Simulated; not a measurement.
# Zn4Pd4Sb3Sc3, r2SCAN: a self-consistent calculation at fixed positions

Program: an electronic-structure code (development build), plane waves with its own PAW datasets. The cell is a stack of two films. It was generated, and needn't be a real material.

## Input

Lengths are in Å, energies in eV and positions fractional. Keys for the starting density, mixing and convergence are left out.

```yaml
crystal:
  lattice:
    - [4.199858, -0.106196, -0.029219]
    - [0.106196, -4.229632, 0.00153]
    - [-0.1146, -0.005999, 16.69538]
  atoms:
    - { symbol: Zn, position: [0.549609, 0.643042, 0.153623] }
    - { symbol: Zn, position: [0.595956, 0.651356, 0.360712] }
    - { symbol: Zn, position: [0.088545, 0.147618, 0.144803] }
    - { symbol: Zn, position: [0.082377, 0.149583, 0.357652] }
    - { symbol: Pd, position: [0.566721, 0.154108, 0.047566] }
    - { symbol: Pd, position: [0.61136, 0.145424, 0.260315] }
    - { symbol: Pd, position: [0.061458, 0.643629, 0.050842] }
    - { symbol: Pd, position: [0.073085, 0.676537, 0.252895] }
    - { symbol: Sb, position: [0.286978, 0.331235, 0.517522] }
    - { symbol: Sb, position: [0.797531, 0.826881, 0.703197] }
    - { symbol: Sb, position: [0.261592, 0.305624, 0.892315] }
    - { symbol: Sc, position: [0.821333, 0.850769, 0.528112] }
    - { symbol: Sc, position: [0.284904, 0.35457, 0.712916] }
    - { symbol: Sc, position: [0.80962, 0.752246, 0.881278] }
kpoints:
  mp_grid: { grid: [4, 4, 1], shift: [0.5, 0.0, 0.5] }
magnetization:
  spin_polarized: false
scf:
  occupations: { method: fermi_dirac }
  lower_state_search: "off"
hamiltonian:
  pseudopotentials: { kind: paw }
  xc: r2scan
basis:
  ecutwfc: 500
```

## Result

- Free energy: -67172.6745 eV per cell, -4798.0482 eV per atom (its zero depends on the PAW datasets)
- Energy extrapolated to zero smearing: -67172.5895 eV per cell
- Valence electrons: 198
- k-points at the start of the run: 8
- Spin: not polarised

Electrons near each atom are the smooth valence density's integral over a sphere (radii in Å: Zn 1.40, Pd 1.40, Sb 1.40, Sc 1.40). The spheres may overlap, only waves up to 11 Å⁻¹ are summed, and the values aren't ionic charges.

| Atom | Electrons |
|---|---|
| Zn 1 | 11.25 |
| Zn 2 | 11.10 |
| Zn 3 | 11.29 |
| Zn 4 | 11.15 |
| Pd 5 | 17.20 |
| Pd 6 | 17.30 |
| Pd 7 | 17.23 |
| Pd 8 | 17.30 |
| Sb 9 | 13.23 |
| Sb 10 | 13.32 |
| Sb 11 | 13.28 |
| Sc 12 | 9.39 |
| Sc 13 | 9.35 |
| Sc 14 | 9.41 |

Long-wave Fourier components of the smooth valence density, as its integral over the cell times exp(-iG·r), in electrons:

| h k l | d, Å | Re | Im |
|---|---|---|---|
| 0 0 1 | 16.694 | 18.8 | -39.1 |
| 0 0 2 | 8.347 | -11.2 | -11.4 |
| 0 0 3 | 5.565 | 6.23 | 1.28 |
| 0 1 0 | 4.226 | -2.69 | -1.51 |
| 1 0 0 | 4.196 | 6.06 | -2.76 |
| 0 0 4 | 4.173 | 10.5 | -15.5 |
| 0 1 1 | 4.098 | -4.02 | -4.60 |
| 0 1 -1 | 4.095 | -2.75 | 2.40 |
| 1 0 -1 | 4.082 | -0.60 | -4.55 |
| 1 0 1 | 4.056 | 1.27 | -1.12 |
| 0 1 2 | 3.772 | 1.54 | -13.1 |
| 1 0 -2 | 3.770 | -3.86 | -9.33 |
| 0 1 -2 | 3.768 | -9.28 | -7.22 |
| 1 0 2 | 3.728 | 0.47 | -9.35 |

This state isn't known to be the ground state.
